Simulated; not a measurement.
# Se4Na4K4, a composed functional: a self-consistent calculation at fixed positions

Program: an electronic-structure code (development build), plane waves with its own PAW datasets. The cell is strained, with displaced atoms. It was generated, and needn't be a real material.

## Input

Lengths are in Å, energies in eV and positions fractional. Keys for the starting density, mixing and convergence are left out.

```yaml
crystal:
  lattice:
    - [8.027852, -0.008111, 0.001137]
    - [-0.004846, 4.799193, -0.004038]
    - [0.00122, -0.007251, 8.629442]
  atoms:
    - { symbol: Se, position: [0.2179, 0.254707, 0.406952] }
    - { symbol: Se, position: [0.266436, 0.780221, 0.896683] }
    - { symbol: Se, position: [0.729458, 0.282645, 0.116954] }
    - { symbol: Se, position: [0.77278, 0.771669, 0.619673] }
    - { symbol: Na, position: [0.360394, 0.267326, 0.079936] }
    - { symbol: Na, position: [0.120792, 0.737781, 0.553962] }
    - { symbol: Na, position: [0.87445, 0.267528, 0.43317] }
    - { symbol: Na, position: [0.67063, 0.748386, 0.946421] }
    - { symbol: K, position: [0.465549, 0.228641, 0.694662] }
    - { symbol: K, position: [0.029604, 0.76164, 0.207825] }
    - { symbol: K, position: [0.971409, 0.2888, 0.800367] }
    - { symbol: K, position: [0.51462, 0.717346, 0.295645] }
kpoints:
  mp_grid: { grid: [3, 4, 2], shift: [0.5, 0.0, 0.5] }
magnetization:
  spin_polarized: false
scf:
  occupations: { method: fermi_dirac }
  lower_state_search: "off"
hamiltonian:
  pseudopotentials: { kind: paw }
  xc: { exchange: { slater: 0.59, rpw86: 0.41 }, correlation: pbe }
basis:
  ecutwfc: 420
```

## Result

- Free energy: -33571.0400 eV per cell, -2797.5867 eV per atom (its zero depends on the PAW datasets)
- Energy extrapolated to zero smearing: -33571.0400 eV per cell
- Valence electrons: 136
- k-points at the start of the run: 12
- Spin: not polarised

Electrons near each atom are the smooth valence density's integral over a sphere (radii in Å: Se 1.40, Na 1.40, K 1.40). The spheres may overlap, only waves up to 11 Å⁻¹ are summed, and the values aren't ionic charges.

| Atom | Electrons |
|---|---|
| Se 1 | 15.02 |
| Se 2 | 14.95 |
| Se 3 | 15.00 |
| Se 4 | 14.98 |
| Na 5 | 8.29 |
| Na 6 | 8.36 |
| Na 7 | 8.34 |
| Na 8 | 8.32 |
| K 9 | 7.85 |
| K 10 | 7.84 |
| K 11 | 7.84 |
| K 12 | 7.84 |

Long-wave Fourier components of the smooth valence density, as the integral over the cell of the density times exp(-iG·r), in electrons:

| h k l | d, Å | Re | Im |
|---|---|---|---|
| 0 0 1 | 8.629 | -1.09 | -1.15 |
| 1 0 0 | 8.028 | 4.29 | 0.17 |
| 1 0 1 | 5.878 | -17.5 | 3.32 |
| 1 0 -1 | 5.877 | -15.8 | 1.00 |
| 0 1 0 | 4.799 | -2.73 | 0.06 |
| 0 0 2 | 4.315 | 10.5 | -2.31 |
| 0 1 -1 | 4.197 | 19.3 | -2.77 |
| 0 1 1 | 4.191 | -20.8 | 7.97 |
| 1 -1 0 | 4.123 | 0.92 | -4.25 |
| 1 1 0 | 4.116 | -2.43 | -2.25 |
| 2 0 0 | 4.014 | -30.8 | 0.39 |
| 1 0 2 | 3.801 | 32.8 | 0.25 |
| 1 0 -2 | 3.800 | -27.7 | -8.12 |
| 1 -1 1 | 3.722 | -17.8 | -6.43 |

This state isn't known to be the ground state.
